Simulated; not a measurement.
# Gd8Co4, PBE: a self-consistent calculation at fixed positions

Program: an electronic-structure code (development build), plane waves with its own PAW datasets. The cell is a known structure type with other elements put in, then strained and with its atoms displaced. It was generated, and needn't be a real material.

## Input

Lengths are in Å, energies in eV and positions fractional. Keys for the starting density, mixing and convergence are left out.

```yaml
crystal:
  lattice:
    - [7.012477, -0.110296, 0.071249]
    - [-0.073874, 4.835024, 0.002713]
    - [0.087787, 0.004991, 9.064412]
  atoms:
    - { symbol: Gd, position: [0.967128, 0.276836, 0.706875] }
    - { symbol: Gd, position: [0.487826, 0.797232, 0.163853] }
    - { symbol: Gd, position: [0.492672, 0.239032, 0.826133] }
    - { symbol: Gd, position: [0.018347, 0.749657, 0.314913] }
    - { symbol: Gd, position: [0.8777, 0.233663, 0.109459] }
    - { symbol: Gd, position: [0.637969, 0.717899, 0.566334] }
    - { symbol: Gd, position: [0.34831, 0.233957, 0.40209] }
    - { symbol: Gd, position: [0.157673, 0.732142, 0.902386] }
    - { symbol: Co, position: [0.283282, 0.291733, 0.087994] }
    - { symbol: Co, position: [0.249949, 0.720524, 0.621657] }
    - { symbol: Co, position: [0.766885, 0.265682, 0.396493] }
    - { symbol: Co, position: [0.772853, 0.762981, 0.884401] }
kpoints:
  mp_grid: { grid: [3, 4, 2], shift: [0.0, 0.5, 0.0] }
magnetization:
  spin_polarized: false
scf:
  occupations: { method: fermi_dirac }
  lower_state_search: "off"
hamiltonian:
  pseudopotentials: { kind: paw }
  xc: pbe
basis:
  ecutwfc: 420
```

## Result

- Free energy: -95106.1203 eV per cell, -7925.5100 eV per atom (its zero depends on the PAW datasets)
- Energy extrapolated to zero smearing: -95102.8839 eV per cell
- Valence electrons: 212
- k-points at the start of the run: 12
- Spin: not polarised

Electrons near each atom are the smooth valence density's integral over a sphere (radii in Å: Gd 1.40, Co 1.39). The spheres may overlap, only waves up to 11 Å⁻¹ are summed, and the values aren't ionic charges.

| Atom | Electrons |
|---|---|
| Gd 1 | 15.85 |
| Gd 2 | 15.87 |
| Gd 3 | 15.86 |
| Gd 4 | 15.90 |
| Gd 5 | 15.93 |
| Gd 6 | 15.92 |
| Gd 7 | 15.89 |
| Gd 8 | 16.04 |
| Co 9 | 16.50 |
| Co 10 | 16.42 |
| Co 11 | 16.42 |
| Co 12 | 16.35 |

Long-wave Fourier components of the smooth valence density, as its integral over the cell times exp(-iG·r), in electrons:

| h k l | d, Å | Re | Im |
|---|---|---|---|
| 0 0 1 | 9.063 | 4.20 | 1.11 |
| 1 0 0 | 7.009 | 0.95 | -3.56 |
| 1 0 1 | 5.598 | 3.39 | -5.13 |
| 1 0 -1 | 5.492 | 5.01 | -7.40 |
| 0 1 0 | 4.833 | -5.83 | -0.34 |
| 0 0 2 | 4.532 | -1.50 | 5.21 |
| 0 1 1 | 4.268 | -12.2 | -8.26 |
| 0 1 -1 | 4.262 | 22.2 | 4.73 |
| 1 -1 0 | 4.038 | -9.57 | 2.97 |
| 1 1 0 | 3.922 | -0.33 | 5.72 |
| 1 0 2 | 3.840 | -27.0 | 5.75 |
| 1 0 -2 | 3.771 | 6.21 | -7.03 |
| 1 -1 1 | 3.702 | 10.1 | 3.18 |
| 1 -1 -1 | 3.675 | 10.2 | 5.18 |

This state isn't known to be the ground state.
